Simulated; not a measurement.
# Bi6O10F6Na10S2Co2, r2SCAN: a self-consistent calculation at fixed positions

Program: an electronic-structure code (development build), plane waves with its own PAW datasets. The cell is a stack of two films. It was generated, and needn't be a real material.

## Input

Lengths are in Å, energies in eV and positions fractional. Keys for the starting density, mixing and convergence are left out.

```yaml
crystal:
  lattice:
    - [4.216614, 0.028609, -0.077067]
    - [0.037096, 5.481763, 0.02607]
    - [-0.503498, 0.13135, 28.211601]
  atoms:
    - { symbol: Bi, position: [0.284012, 0.424984, 0.106164] }
    - { symbol: Bi, position: [0.270872, 0.452302, 0.250544] }
    - { symbol: Bi, position: [0.28976, 0.422166, 0.389541] }
    - { symbol: Bi, position: [0.857213, 0.023573, 0.033832] }
    - { symbol: Bi, position: [0.844598, 0.036553, 0.176327] }
    - { symbol: Bi, position: [0.820578, 0.055725, 0.3212] }
    - { symbol: O, position: [0.845339, 0.257553, 0.103386] }
    - { symbol: O, position: [0.838573, 0.261019, 0.250246] }
    - { symbol: O, position: [0.822444, 0.270187, 0.394454] }
    - { symbol: O, position: [0.336186, 0.267333, 0.038361] }
    - { symbol: O, position: [0.329186, 0.261981, 0.1764] }
    - { symbol: O, position: [0.333556, 0.273857, 0.323985] }
    - { symbol: F, position: [0.319286, 0.915697, 0.107418] }
    - { symbol: F, position: [0.27908, 0.911822, 0.253441] }
    - { symbol: F, position: [0.318331, 0.903738, 0.387054] }
    - { symbol: F, position: [0.828708, 0.598268, 0.03877] }
    - { symbol: F, position: [0.828607, 0.607292, 0.178718] }
    - { symbol: F, position: [0.828092, 0.625518, 0.314441] }
    - { symbol: Na, position: [0.200614, 0.127205, 0.544457] }
    - { symbol: Na, position: [0.187799, 0.133086, 0.812442] }
    - { symbol: S, position: [0.685254, 0.678492, 0.542044] }
    - { symbol: S, position: [0.66625, 0.610252, 0.817749] }
    - { symbol: Na, position: [0.174312, 0.621632, 0.472557] }
    - { symbol: Na, position: [0.178038, 0.612677, 0.739394] }
    - { symbol: Na, position: [0.66288, 0.117771, 0.465607] }
    - { symbol: Na, position: [0.678645, 0.121147, 0.756018] }
    - { symbol: Na, position: [0.204801, 0.612257, 0.600606] }
    - { symbol: Na, position: [0.134492, 0.633912, 0.879462] }
    - { symbol: Na, position: [0.686575, 0.128236, 0.603758] }
    - { symbol: Na, position: [0.692653, 0.147086, 0.886109] }
    - { symbol: Co, position: [0.175819, 0.117186, 0.677454] }
    - { symbol: Co, position: [0.176535, 0.151034, 0.951662] }
    - { symbol: O, position: [0.205525, 0.114907, 0.460411] }
    - { symbol: O, position: [0.17479, 0.124116, 0.739917] }
    - { symbol: O, position: [0.183391, 0.10703, 0.613913] }
    - { symbol: O, position: [0.151489, 0.100844, 0.891928] }
kpoints:
  mp_grid: { grid: [4, 4, 1], shift: [0.0, 0.5, 0.0] }
magnetization:
  spin_polarized: false
scf:
  occupations: { method: fermi_dirac, width: 0.0489 }
  lower_state_search: "off"
hamiltonian:
  pseudopotentials: { kind: paw }
  xc: r2scan
basis:
  ecutwfc: 500
```

## Result

- Free energy: -111971.2189 eV per cell, -3110.3116 eV per atom (its zero depends on the PAW datasets)
- Energy extrapolated to zero smearing: -111971.0846 eV per cell
- Valence electrons: 328
- k-points at the start of the run: 8
- Spin: not polarised

Electrons near each atom are the smooth valence density's integral over a sphere (radii in Å: Bi 1.40, O 0.95, F 0.96, Na 1.40, S 1.32, Co 1.39). The spheres may overlap, only waves up to 11 Å⁻¹ are summed, and the values aren't ionic charges.

| Atom | Electrons |
|---|---|
| Bi 1 | 12.79 |
| Bi 2 | 12.57 |
| Bi 3 | 12.77 |
| Bi 4 | 12.48 |
| Bi 5 | 12.44 |
| Bi 6 | 12.48 |
| O 7 | 5.71 |
| O 8 | 5.70 |
| O 9 | 5.66 |
| O 10 | 5.59 |
| O 11 | 5.68 |
| O 12 | 5.75 |
| F 13 | 6.68 |
| F 14 | 6.68 |
| F 15 | 6.67 |
| F 16 | 6.67 |
| F 17 | 6.69 |
| F 18 | 6.69 |
| Na 19 | 8.59 |
| Na 20 | 8.50 |
| S 21 | 5.26 |
| S 22 | 5.25 |
| Na 23 | 8.29 |
| Na 24 | 8.19 |
| Na 25 | 8.73 |
| Na 26 | 8.49 |
| Na 27 | 8.28 |
| Na 28 | 8.27 |
| Na 29 | 8.53 |
| Na 30 | 8.65 |
| Co 31 | 17.24 |
| Co 32 | 16.82 |
| O 33 | 5.55 |
| O 34 | 5.72 |
| O 35 | 5.70 |
| O 36 | 5.74 |

Long-wave Fourier components of the smooth valence density, as its integral over the cell times exp(-iG·r), in electrons:

| h k l | d, Å | Re | Im |
|---|---|---|---|
| 0 0 1 | 28.197 | 3.11 | -31.8 |
| 0 0 2 | 14.098 | -12.2 | -3.78 |
| 0 0 3 | 9.399 | 5.27 | -7.01 |
| 0 0 4 | 7.049 | -13.6 | -5.04 |
| 0 0 5 | 5.639 | -6.44 | -2.63 |
| 0 1 0 | 5.481 | 41.7 | -75.6 |
| 0 1 1 | 5.390 | 3.84 | 17.1 |
| 0 1 -1 | 5.371 | 2.28 | -31.4 |
| 0 1 2 | 5.126 | 6.84 | -3.71 |
| 0 1 -2 | 5.092 | 4.26 | 4.24 |
| 0 1 3 | 4.755 | 12.0 | -7.29 |
| 0 1 -3 | 4.715 | 15.9 | -23.5 |
| 0 0 6 | 4.699 | -21.1 | -4.45 |
| 0 1 4 | 4.348 | 20.5 | 22.5 |

This state isn't known to be the ground state.
